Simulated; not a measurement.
# F6CoSn, PBE +U: a self-consistent calculation at fixed positions

Program: an electronic-structure code (development build), plane waves with its own PAW datasets. The cell is strained, with displaced atoms. It was generated, and needn't be a real material.

## Input

Lengths are in Å, energies in eV and positions fractional. Keys for the starting density, mixing and convergence are left out.

```yaml
crystal:
  lattice:
    - [5.230166, -0.004681, 0.001595]
    - [-2.619137, 4.536138, -0.00171]
    - [0.004124, -3.023468, 4.670778]
  atoms:
    - { symbol: F, position: [0.426844, 0.24443, 0.250889] }
    - { symbol: F, position: [0.980982, 0.396402, 0.231535] }
    - { symbol: F, position: [0.835329, 0.837251, 0.245799] }
    - { symbol: F, position: [0.562883, 0.752884, 0.772903] }
    - { symbol: F, position: [0.977676, 0.547898, 0.747283] }
    - { symbol: F, position: [0.184326, 0.141833, 0.750642] }
    - { symbol: Co, position: [0.497481, 0.991573, 0.512998] }
    - { symbol: Sn, position: [0.008366, 0.013434, 0.019656] }
kpoints:
  mp_grid: { grid: [4, 5, 4], shift: [0.0, 0.5, 0.0] }
magnetization:
  spin_polarized: true
scf:
  occupations: { method: fermi_dirac, width: 0.0133 }
hamiltonian:
  pseudopotentials: { kind: paw }
  xc: pbe
  hubbard:
    projectors: all-electron-ortho-atomic
    sites: [{ species: Co, l: d, u_eff: 1.66 }]
basis:
  ecutwfc: 420
```

## Result

- Free energy: -15998.3647 eV per cell, -1999.7956 eV per atom (its zero depends on the PAW datasets)
- Energy extrapolated to zero smearing: -15998.3647 eV per cell
- Valence electrons: 73
- k-points at the start of the run: 42
- Spin: collinear
- Total spin moment of the cell: about 3.0 μB

Electrons near each atom are the smooth valence density's integral over a sphere (radii in Å: F 0.96, Co 1.39, Sn 1.40). The spheres may overlap, only waves up to 11 Å⁻¹ are summed, and the values aren't ionic charges. The spin moments are the program's own, from other spheres that don't overlap.

| Atom | Electrons | Spin moment, μB |
|---|---|---|
| F 1 | 6.71 | 0.02 |
| F 2 | 6.75 | 0.01 |
| F 3 | 6.75 | 0.01 |
| F 4 | 6.67 | 0.03 |
| F 5 | 6.66 | 0.03 |
| F 6 | 6.70 | 0.03 |
| Co 7 | 15.30 | 2.72 |
| Sn 8 | 13.13 | 0.00 |

Eigenvalues of the Hubbard occupation matrices (spin up; spin down):

- Co 7 3d: 1.00 1.00 1.00 1.00 1.00; 0.02 0.08 0.08 1.00 1.00

Long-wave Fourier components of the smooth valence density, as the integral over the cell of the density times exp(-iG·r), in electrons:

| h k l | d, Å | Re | Im |
|---|---|---|---|
| 0 0 1 | 4.670 | -2.19 | -0.09 |
| 0 1 -1 | 4.314 | 3.78 | -0.41 |
| 1 -1 0 | 4.313 | 2.23 | -0.14 |
| 1 0 0 | 4.308 | 2.83 | 0.19 |
| 1 -1 1 | 3.808 | 18.9 | -2.04 |
| 0 1 0 | 3.805 | 19.5 | -1.50 |
| 1 0 -1 | 3.802 | 17.0 | 3.28 |
| 0 1 -2 | 2.772 | 23.6 | 4.10 |
| 1 -1 -1 | 2.771 | 22.5 | 3.48 |
| 1 0 1 | 2.771 | 24.0 | -2.31 |
| 1 -2 1 | 2.619 | 7.80 | 0.26 |
| 2 -1 0 | 2.615 | 5.62 | -2.17 |
| 1 1 -1 | 2.615 | 4.15 | 1.57 |
| 1 -1 2 | 2.384 | -9.71 | 3.12 |

This state isn't known to be the ground state.
